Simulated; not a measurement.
# SnHgK2Se4, revPBE: a self-consistent calculation at fixed positions

Program: an electronic-structure code (development build), plane waves with its own PAW datasets. The cell is a known structure type with other elements put in, at an estimated volume, with no exact symmetry. It was generated, and needn't be a real material.

## Input

Lengths are in Å, energies in eV and positions fractional. Keys for the starting density, mixing and convergence are left out.

```yaml
crystal:
  lattice:
    - [-4.16095136, 4.01171522, 3.42769201]
    - [4.15264542, -3.99156882, 3.39466049]
    - [4.00104622, 3.83166368, -3.40430294]
  atoms:
    - { symbol: Sn, position: [0.506397, 0.512889, 0.010772] }
    - { symbol: Hg, position: [0.000642, 0.986538, 0.993537] }
    - { symbol: K, position: [0.493495, 0.005877, 0.507948] }
    - { symbol: K, position: [0.006518, 0.509738, 0.505335] }
    - { symbol: Se, position: [0.568681, 0.558555, 0.656347] }
    - { symbol: Se, position: [0.430405, 0.084773, 0.998091] }
    - { symbol: Se, position: [0.902927, 0.905813, 0.344262] }
    - { symbol: Se, position: [0.110338, 0.442925, 0.001828] }
kpoints:
  mp_grid: { grid: [4, 4, 3], shift: [0.0, 0.5, 0.0] }
magnetization:
  spin_polarized: false
scf:
  occupations: { method: fermi_dirac, width: 0.0175 }
  lower_state_search: "off"
hamiltonian:
  pseudopotentials: { kind: paw }
  xc: revpbe
basis:
  ecutwfc: 420
```

## Result

- Free energy: -44834.5201 eV per cell, -5604.3150 eV per atom (its zero depends on the PAW datasets)
- Energy extrapolated to zero smearing: -44834.5201 eV per cell
- Valence electrons: 116
- k-points at the start of the run: 24
- Spin: not polarised

Electrons near each atom are the smooth valence density's integral over a sphere (radii in Å: Sn 1.40, Hg 1.40, K 1.40, Se 1.40). The spheres may overlap, only waves up to 11 Å⁻¹ are summed, and the values aren't ionic charges.

| Atom | Electrons |
|---|---|
| Sn 1 | 12.41 |
| Hg 2 | 18.64 |
| K 3 | 7.83 |
| K 4 | 7.84 |
| Se 5 | 15.10 |
| Se 6 | 15.04 |
| Se 7 | 15.13 |
| Se 8 | 15.10 |

Long-wave Fourier components of the smooth valence density, as its integral over the cell times exp(-iG·r), in electrons:

| h k l | d, Å | Re | Im |
|---|---|---|---|
| 1 -1 0 | 5.766 | 27.6 | -1.81 |
| 0 0 1 | 5.540 | 26.7 | 0.57 |
| 1 0 -1 | 5.237 | 2.57 | -2.60 |
| 0 1 0 | 5.225 | 3.12 | 3.32 |
| 1 0 0 | 5.161 | 2.47 | -1.21 |
| 0 1 -1 | 5.131 | 3.00 | 1.62 |
| 1 -1 -1 | 4.074 | 8.54 | 1.14 |
| 1 -1 1 | 3.919 | 10.7 | -0.02 |
| 1 1 -1 | 3.411 | -12.4 | 0.24 |
| 2 -1 -1 | 3.242 | 7.89 | 28.8 |
| 1 -2 0 | 3.230 | 4.27 | -35.9 |
| 2 -1 0 | 3.184 | 7.55 | 33.9 |
| 1 -2 1 | 3.168 | 3.91 | -36.1 |
| 0 1 1 | 3.155 | 6.21 | -28.9 |

This state isn't known to be the ground state.
